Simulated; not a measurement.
# Cs2MoCl5Br, r2SCAN: a self-consistent calculation at fixed positions

Program: an electronic-structure code (development build), plane waves with its own PAW datasets. The cell is a crystal's, with a point defect. It was generated, and needn't be a real material.

## Input

Lengths are in Å, energies in eV and positions fractional. Keys for the starting density, mixing and convergence are left out.

```yaml
crystal:
  lattice:
    - [0.064102, 5.300911, 5.017147]
    - [5.098425, 0.134058, 4.947191]
    - [5.220632, 5.353162, 0.011851]
  atoms:
    - { symbol: Cs, position: [0.279334, 0.200887, 0.259802] }
    - { symbol: Cs, position: [0.768871, 0.716749, 0.723252] }
    - { symbol: Mo, position: [0.971856, 0.993187, 0.027786] }
    - { symbol: Cl, position: [0.207441, 0.812569, 0.221253] }
    - { symbol: Cl, position: [0.215884, 0.740805, 0.810858] }
    - { symbol: Cl, position: [0.766148, 0.218076, 0.770841] }
    - { symbol: Br, position: [0.791741, 0.276471, 0.217831] }
    - { symbol: Cl, position: [0.227013, 0.215536, 0.76926] }
    - { symbol: Cl, position: [0.786218, 0.765338, 0.233318] }
kpoints:
  mp_grid: { grid: [3, 3, 3], shift: [0.0, 0.5, 0.5] }
magnetization:
  spin_polarized: false
scf:
  occupations: { method: fermi_dirac }
  lower_state_search: "off"
hamiltonian:
  pseudopotentials: { kind: paw }
  xc: r2scan
basis:
  ecutwfc: 500
```

## Result

- Free energy: -24563.1043 eV per cell, -2729.2338 eV per atom (its zero depends on the PAW datasets)
- Energy extrapolated to zero smearing: -24562.9480 eV per cell
- Valence electrons: 74
- k-points at the start of the run: 14
- Spin: not polarised

Electrons near each atom are the smooth valence density's integral over a sphere (radii in Å: Cs 1.40, Mo 1.40, Cl 1.28, Br 1.40). The spheres may overlap, only waves up to 11 Å⁻¹ are summed, and the values aren't ionic charges.

| Atom | Electrons |
|---|---|
| Cs 1 | 6.69 |
| Cs 2 | 6.69 |
| Mo 3 | 12.97 |
| Cl 4 | 6.33 |
| Cl 5 | 6.26 |
| Cl 6 | 6.25 |
| Br 7 | 6.18 |
| Cl 8 | 6.28 |
| Cl 9 | 6.47 |

Long-wave Fourier components of the smooth valence density, as its integral over the cell times exp(-iG·r), in electrons:

| h k l | d, Å | Re | Im |
|---|---|---|---|
| 1 1 1 | 5.985 | 15.5 | 1.06 |
| 0 0 1 | 5.968 | 16.5 | -1.89 |
| 1 0 0 | 5.894 | 18.0 | 1.70 |
| 0 1 0 | 5.785 | 16.1 | 0.66 |
| 1 0 1 | 5.257 | 10.7 | -1.77 |
| 0 1 1 | 5.125 | 11.2 | -3.68 |
| 1 1 0 | 4.976 | 9.78 | 0.18 |
| 1 1 2 | 3.737 | 9.30 | 2.53 |
| 2 1 1 | 3.643 | 8.16 | 0.15 |
| 1 -1 0 | 3.605 | 9.17 | -4.63 |
| 1 0 -1 | 3.591 | 9.65 | 1.49 |
| 0 1 -1 | 3.584 | 7.82 | 4.46 |
| 1 2 1 | 3.549 | 8.67 | 4.46 |
| 2 1 2 | 3.189 | 5.98 | 0.41 |

This state isn't known to be the ground state.
